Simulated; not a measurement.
# N2Br2H8, PBE: a self-consistent calculation at fixed positions

Program: an electronic-structure code (development build), plane waves with its own PAW datasets. The cell is disordered. It was generated, and needn't be a real material.

## Input

Lengths are in Å, energies in eV and positions fractional. Keys for the starting density, mixing and convergence are left out.

```yaml
crystal:
  lattice:
    - [4.737323, -1.230412, -0.779566]
    - [-0.867674, 5.438609, -0.822566]
    - [-1.197853, -0.664775, 6.575739]
  atoms:
    - { symbol: "N", position: [0.224062, 0.532735, 0.91407] }
    - { symbol: "N", position: [0.38854, 0.124666, 0.574513] }
    - { symbol: Br, position: [0.690348, 0.8248, 0.387496] }
    - { symbol: Br, position: [0.768653, 0.050434, 0.966614] }
    - { symbol: H, position: [0.115534, 0.344184, 0.489573] }
    - { symbol: H, position: [0.211481, 0.886186, 0.148316] }
    - { symbol: H, position: [0.976704, 0.762225, 0.754471] }
    - { symbol: H, position: [0.543645, 0.556719, 0.639496] }
    - { symbol: H, position: [0.950318, 0.574806, 0.173484] }
    - { symbol: H, position: [0.842792, 0.40544, 0.594463] }
    - { symbol: H, position: [0.540561, 0.228334, 0.313145] }
    - { symbol: H, position: [0.497555, 0.347612, 0.08172] }
kpoints:
  mp_grid: { grid: [4, 4, 3], shift: [0.0, 0.0, 0.5] }
magnetization:
  spin_polarized: false
scf:
  occupations: { method: fermi_dirac }
  lower_state_search: "off"
hamiltonian:
  pseudopotentials: { kind: paw }
  xc: pbe
basis:
  ecutwfc: 420
```

## Result

- Free energy: -6437.0950 eV per cell, -536.4246 eV per atom (its zero depends on the PAW datasets)
- Energy extrapolated to zero smearing: -6436.9698 eV per cell
- Valence electrons: 32
- k-points at the start of the run: 26
- Spin: not polarised

Electrons near each atom are the smooth valence density's integral over a sphere (radii in Å: N 1.02, Br 1.40, H 0.66). The spheres may overlap, only waves up to 11 Å⁻¹ are summed, and the values aren't ionic charges.

| Atom | Electrons |
|---|---|
| N 1 | 4.07 |
| N 2 | 4.07 |
| Br 3 | 5.78 |
| Br 4 | 5.76 |
| H 5 | 0.41 |
| H 6 | 0.39 |
| H 7 | 0.40 |
| H 8 | 0.38 |
| H 9 | 0.40 |
| H 10 | 0.41 |
| H 11 | 0.43 |
| H 12 | 0.40 |

Long-wave Fourier components of the smooth valence density, as its integral over the cell times exp(-iG·r), in electrons:

| h k l | d, Å | Re | Im |
|---|---|---|---|
| 0 0 1 | 5.965 | 0.30 | 1.17 |
| 0 1 0 | 4.820 | 3.55 | 0.12 |
| 0 1 -1 | 4.675 | -5.27 | 1.49 |
| 1 0 -1 | 4.396 | 0.59 | -1.21 |
| 1 -1 0 | 4.299 | -0.09 | 4.81 |
| 1 0 0 | 4.189 | -3.10 | 2.01 |
| 1 -1 -1 | 3.670 | -3.49 | 8.16 |
| 1 -1 1 | 3.331 | -3.15 | 4.48 |
| 0 1 1 | 3.218 | -0.44 | -0.94 |
| 1 0 -2 | 3.120 | 1.39 | -1.39 |
| 0 1 -2 | 3.091 | 6.29 | -1.70 |
| 0 0 2 | 2.983 | 5.80 | 2.14 |
| 1 1 -1 | 2.945 | 8.02 | 4.60 |
| 1 0 1 | 2.906 | 6.21 | -0.14 |

This state isn't known to be the ground state.
